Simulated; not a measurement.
# Ag2Ca2Si2, a composed functional: a self-consistent calculation at fixed positions

Program: an electronic-structure code (development build), plane waves with its own PAW datasets. The cell is a known structure type with other elements put in, then strained and with its atoms displaced. It was generated, and needn't be a real material.

## Input

Lengths are in Å, energies in eV and positions fractional. Keys for the starting density, mixing and convergence are left out.

```yaml
crystal:
  lattice:
    - [4.586306, 0.054565, 0.055656]
    - [0.054565, 4.343753, -0.144802]
    - [0.095013, -0.2472, 7.574627]
  atoms:
    - { symbol: Ag, position: [0.985299, 0.984308, 0.99411] }
    - { symbol: Ag, position: [0.511732, 0.526554, 0.991539] }
    - { symbol: Ca, position: [0.502903, 0.01649, 0.649953] }
    - { symbol: Ca, position: [0.993167, 0.495248, 0.335954] }
    - { symbol: Si, position: [0.466048, 0.009876, 0.209028] }
    - { symbol: Si, position: [0.003483, 0.47327, 0.783675] }
kpoints:
  mp_grid: { grid: [2, 3, 1], shift: [0, 0, 0] }
magnetization:
  spin_polarized: false
scf:
  occupations: { method: fermi_dirac }
hamiltonian:
  pseudopotentials: { kind: paw }
  xc: { preset: r2scan0, exx: 0.275 }
basis:
  ecutwfc: 500
```

## Result

The hybrid ran on the mesh above. Its free energy and density were then corrected to a 4×4×3 mesh, by adding the change that an r2SCAN run showed between the two meshes.

- Free energy: -20128.3446 eV per cell, -3354.7241 eV per atom (its zero depends on the PAW datasets)
- Valence electrons: 66
- k-points at the start of the run: 4
- Spin: not polarised

Electrons near each atom are the smooth valence density's integral over a sphere (radii in Å: Ag 1.40, Ca 1.40, Si 1.40). The spheres may overlap, only waves up to 11 Å⁻¹ are summed, and the values aren't ionic charges.

| Atom | Electrons |
|---|---|
| Ag 1 | 18.10 |
| Ag 2 | 18.11 |
| Ca 3 | 8.29 |
| Ca 4 | 8.29 |
| Si 5 | 3.05 |
| Si 6 | 3.06 |

Long-wave Fourier components of the smooth valence density, as its integral over the cell times exp(-iG·r), in electrons:

| h k l | d, Å | Re | Im |
|---|---|---|---|
| 0 0 1 | 7.560 | 27.3 | 1.20 |
| 1 0 0 | 4.584 | 0.03 | 2.48 |
| 0 1 0 | 4.336 | 0.14 | 2.56 |
| 1 0 1 | 3.966 | 0.08 | -5.52 |
| 1 0 -1 | 3.876 | 0.72 | 9.81 |
| 0 1 -1 | 3.874 | -0.64 | -2.80 |
| 0 0 2 | 3.780 | 20.6 | 2.01 |
| 0 1 1 | 3.658 | 0.14 | 11.4 |
| 1 1 0 | 3.191 | 11.7 | -0.76 |
| 1 -1 0 | 3.110 | 12.3 | 0.47 |
| 1 1 -1 | 2.973 | 31.0 | -2.24 |
| 1 0 2 | 2.954 | -1.29 | 12.4 |
| 0 1 -2 | 2.948 | 1.75 | 14.8 |
| 1 -1 1 | 2.945 | 30.3 | 2.74 |

This state isn't known to be the ground state.
